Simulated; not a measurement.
# Th2Te2, r2SCAN: a self-consistent calculation at fixed positions

Program: an electronic-structure code (development build), plane waves with its own PAW datasets. The cell is a crystal's, with a point defect. It was generated, and needn't be a real material.

## Input

Lengths are in Å, energies in eV and positions fractional. Keys for the starting density, mixing and convergence are left out.

```yaml
crystal:
  lattice:
    - [3.825843, -0.037678, -3.81438]
    - [-0.036184, 3.787779, 0.001494]
    - [3.719661, -0.034691, 3.708198]
  atoms:
    - { symbol: Th, position: [0.010512, 0.024794, 0.006536] }
    - { symbol: Te, position: [0.498953, 0.014169, 0.48673] }
    - { symbol: Te, position: [0.983156, 0.541481, 0.5166] }
    - { symbol: Th, position: [0.499005, 0.509414, 0.005474] }
kpoints:
  mp_grid: { grid: [4, 5, 4], shift: [0.0, 0.5, 0.5] }
magnetization:
  spin_polarized: false
scf:
  occupations: { method: fermi_dirac, width: 0.0124 }
  lower_state_search: "off"
hamiltonian:
  pseudopotentials: { kind: paw }
  xc: r2scan
basis:
  ecutwfc: 500
```

## Result

- Free energy: -40480.6426 eV per cell, -10120.1607 eV per atom (its zero depends on the PAW datasets)
- Energy extrapolated to zero smearing: -40480.6419 eV per cell
- Valence electrons: 56
- k-points at the start of the run: 40
- Spin: not polarised

Electrons near each atom are the smooth valence density's integral over a sphere (radii in Å: Th 1.40, Te 1.40). The spheres may overlap, only waves up to 11 Å⁻¹ are summed, and the values aren't ionic charges.

| Atom | Electrons |
|---|---|
| Th 1 | 8.71 |
| Te 2 | 14.23 |
| Te 3 | 14.23 |
| Th 4 | 8.71 |

Long-wave Fourier components of the smooth valence density, as its integral over the cell times exp(-iG·r), in electrons:

| h k l | d, Å | Re | Im |
|---|---|---|---|
| 1 0 0 | 5.402 | -0.09 | 0.70 |
| 0 0 1 | 5.252 | -10.1 | -0.34 |
| 0 1 0 | 3.787 | 0.27 | 1.33 |
| 1 0 1 | 3.771 | -0.08 | 0.59 |
| 1 0 -1 | 3.760 | 0.22 | -3.59 |
| 1 -1 0 | 3.122 | -10.7 | -3.80 |
| 0 1 -1 | 3.091 | 0.00 | -0.22 |
| 1 1 0 | 3.081 | -11.4 | 1.23 |
| 0 1 1 | 3.053 | -0.69 | -3.74 |
| 2 0 0 | 2.701 | 22.7 | 1.57 |
| 1 -1 1 | 2.698 | 22.4 | 3.93 |
| 1 -1 -1 | 2.669 | 21.5 | 4.55 |
| 1 1 -1 | 2.668 | 22.3 | -2.37 |
| 1 1 1 | 2.647 | 21.8 | -3.09 |

This state isn't known to be the ground state.
